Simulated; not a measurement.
# Ge2S2U2, a composed functional: a self-consistent calculation at fixed positions

Program: an electronic-structure code (development build), plane waves with its own PAW datasets. The cell matches entry 1537526 of the Crystallography Open Database, at 1.019 times its volume per atom.

## Input

Lengths are in Å, energies in eV and positions fractional. Keys for the starting density, mixing and convergence are left out.

```yaml
crystal:
  lattice:
    - [3.835238, 0.0, 0.0]
    - [0.0, 3.835238, 0.0]
    - [0.0, 0.0, 8.357784]
  atoms:
    - { symbol: Ge, position: [0.0, 0.5, 0.632] }
    - { symbol: Ge, position: [0.5, 0.0, 0.368] }
    - { symbol: S, position: [0.0, 0.0, 0.0] }
    - { symbol: S, position: [0.5, 0.5, 0.0] }
    - { symbol: U, position: [0.0, 0.5, 0.2888] }
    - { symbol: U, position: [0.5, 0.0, 0.7112] }
kpoints:
  mp_grid: { grid: [5, 5, 2], shift: [0.5, 0.5, 0.0] }
magnetization:
  spin_polarized: false
scf:
  occupations: { method: fermi_dirac }
  lower_state_search: "off"
hamiltonian:
  pseudopotentials: { kind: paw }
  xc: { exchange: { b88: 0.8, rpbe: 0.2 }, correlation: vwn5 }
basis:
  ecutwfc: 420
```

## Result

- Free energy: -39017.7482 eV per cell, -6502.9580 eV per atom (its zero depends on the PAW datasets)
- Energy extrapolated to zero smearing: -39017.5438 eV per cell
- Valence electrons: 68
- k-points at the start of the run: 12
- Spin: not polarised

Electrons near each atom are the smooth valence density's integral over a sphere (radii in Å: Ge 1.40, S 1.32, U 1.40). The spheres may overlap, only waves up to 11 Å⁻¹ are summed, and the values aren't ionic charges.

| Atom | Electrons |
|---|---|
| Ge 1 | 13.31 |
| Ge 2 | 13.31 |
| S 3 | 5.25 |
| S 4 | 5.25 |
| U 5 | 10.98 |
| U 6 | 10.98 |

Long-wave Fourier components of the smooth valence density, as the integral over the cell of the density times exp(-iG·r), in electrons:

| h k l | d, Å | Re | Im |
|---|---|---|---|
| 0 0 1 | 8.358 | -13.0 | 0.00 |
| 0 0 2 | 4.179 | -8.87 | 0.00 |
| 0 1 1 | 3.486 | 0.00 | -2.40 |
| 0 1 -1 | 3.486 | 0.00 | 2.40 |
| 1 0 1 | 3.486 | 0.00 | 2.40 |
| 1 0 -1 | 3.486 | 0.00 | -2.40 |
| 0 1 2 | 2.826 | 0.00 | 14.1 |
| 0 1 -2 | 2.826 | 0.00 | -14.1 |
| 1 0 2 | 2.826 | 0.00 | -14.1 |
| 1 0 -2 | 2.826 | 0.00 | 14.1 |
| 0 0 3 | 2.786 | 26.0 | 0.00 |
| 1 1 0 | 2.712 | -23.0 | 0.00 |
| 1 -1 0 | 2.712 | -23.0 | 0.00 |
| 1 1 1 | 2.579 | 17.8 | 0.00 |

This state isn't known to be the ground state.
